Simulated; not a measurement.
# Tl2Bi4S8, a composed functional: a self-consistent calculation at fixed positions

Program: an electronic-structure code (development build), plane waves with its own PAW datasets. The cell is a known structure type with other elements put in, at an estimated volume. It was generated, and needn't be a real material.

## Input

Lengths are in Å, energies in eV and positions fractional. Keys for the starting density, mixing and convergence are left out.

```yaml
crystal:
  lattice:
    - [0.0, 4.139943, 0.0]
    - [7.224506, -2.069971, 0.0]
    - [-0.467997, 2.069971, -12.563961]
  atoms:
    - { symbol: Tl, position: [0.0, 0.0, 0.0] }
    - { symbol: Tl, position: [0.0, 0.5, 0.5] }
    - { symbol: Bi, position: [0.226, 0.0841, 0.6321] }
    - { symbol: Bi, position: [0.774, 0.9159, 0.3679] }
    - { symbol: Bi, position: [0.3499, 0.5619, 0.8621] }
    - { symbol: Bi, position: [0.6501, 0.4381, 0.1379] }
    - { symbol: S, position: [0.6859, 0.307, 0.9352] }
    - { symbol: S, position: [0.3141, 0.693, 0.0648] }
    - { symbol: S, position: [0.9991, 0.8281, 0.8299] }
    - { symbol: S, position: [0.0009, 0.1719, 0.1701] }
    - { symbol: S, position: [0.6244, 0.8208, 0.572] }
    - { symbol: S, position: [0.3756, 0.1792, 0.428] }
    - { symbol: S, position: [0.8432, 0.3621, 0.6757] }
    - { symbol: S, position: [0.1568, 0.6379, 0.3243] }
kpoints:
  mp_grid: { grid: [5, 3, 2], shift: [0.5, 0.0, 0.5] }
magnetization:
  spin_polarized: false
scf:
  occupations: { method: fermi_dirac }
  lower_state_search: "off"
hamiltonian:
  pseudopotentials: { kind: paw }
  xc:
    exchange: { pbe: { weight: 1.0, kappa: 1.205, mu: 0.1326 } }
    correlation: lda
basis:
  ecutwfc: 420
```

## Result

- Free energy: -79386.9934 eV per cell, -5670.4995 eV per atom (its zero depends on the PAW datasets)
- Energy extrapolated to zero smearing: -79386.8940 eV per cell
- Valence electrons: 134
- k-points at the start of the run: 15
- Spin: not polarised

Electrons near each atom are the smooth valence density's integral over a sphere (radii in Å: Tl 1.40, Bi 1.40, S 1.32). The spheres may overlap, only waves up to 11 Å⁻¹ are summed, and the values aren't ionic charges.

| Atom | Electrons |
|---|---|
| Tl 1 | 11.33 |
| Tl 2 | 11.33 |
| Bi 3 | 12.62 |
| Bi 4 | 12.62 |
| Bi 5 | 12.61 |
| Bi 6 | 12.61 |
| S 7 | 5.24 |
| S 8 | 5.24 |
| S 9 | 5.29 |
| S 10 | 5.29 |
| S 11 | 5.25 |
| S 12 | 5.25 |
| S 13 | 5.27 |
| S 14 | 5.27 |

Long-wave Fourier components of the smooth valence density, as its integral over the cell times exp(-iG·r), in electrons:

| h k l | d, Å | Re | Im |
|---|---|---|---|
| 0 0 1 | 12.564 | -0.21 | 0.00 |
| 0 1 0 | 7.220 | -2.65 | 0.00 |
| 0 1 -1 | 6.363 | -10.6 | 0.00 |
| 0 0 2 | 6.282 | 17.3 | 0.00 |
| 0 1 1 | 6.161 | -8.69 | 0.00 |
| 0 1 -2 | 4.829 | 22.3 | 0.00 |
| 0 1 2 | 4.654 | -16.0 | 0.00 |
| 0 0 3 | 4.188 | -0.27 | 0.00 |
| 1 0 0 | 3.937 | 12.2 | 0.00 |
| 1 -1 1 | 3.937 | 12.2 | 0.00 |
| 1 0 1 | 3.924 | 10.2 | 0.00 |
| 1 -1 0 | 3.924 | 10.2 | 0.00 |
| 0 1 -3 | 3.683 | 33.5 | 0.00 |
| 0 2 0 | 3.610 | 24.2 | 0.00 |

This state isn't known to be the ground state.
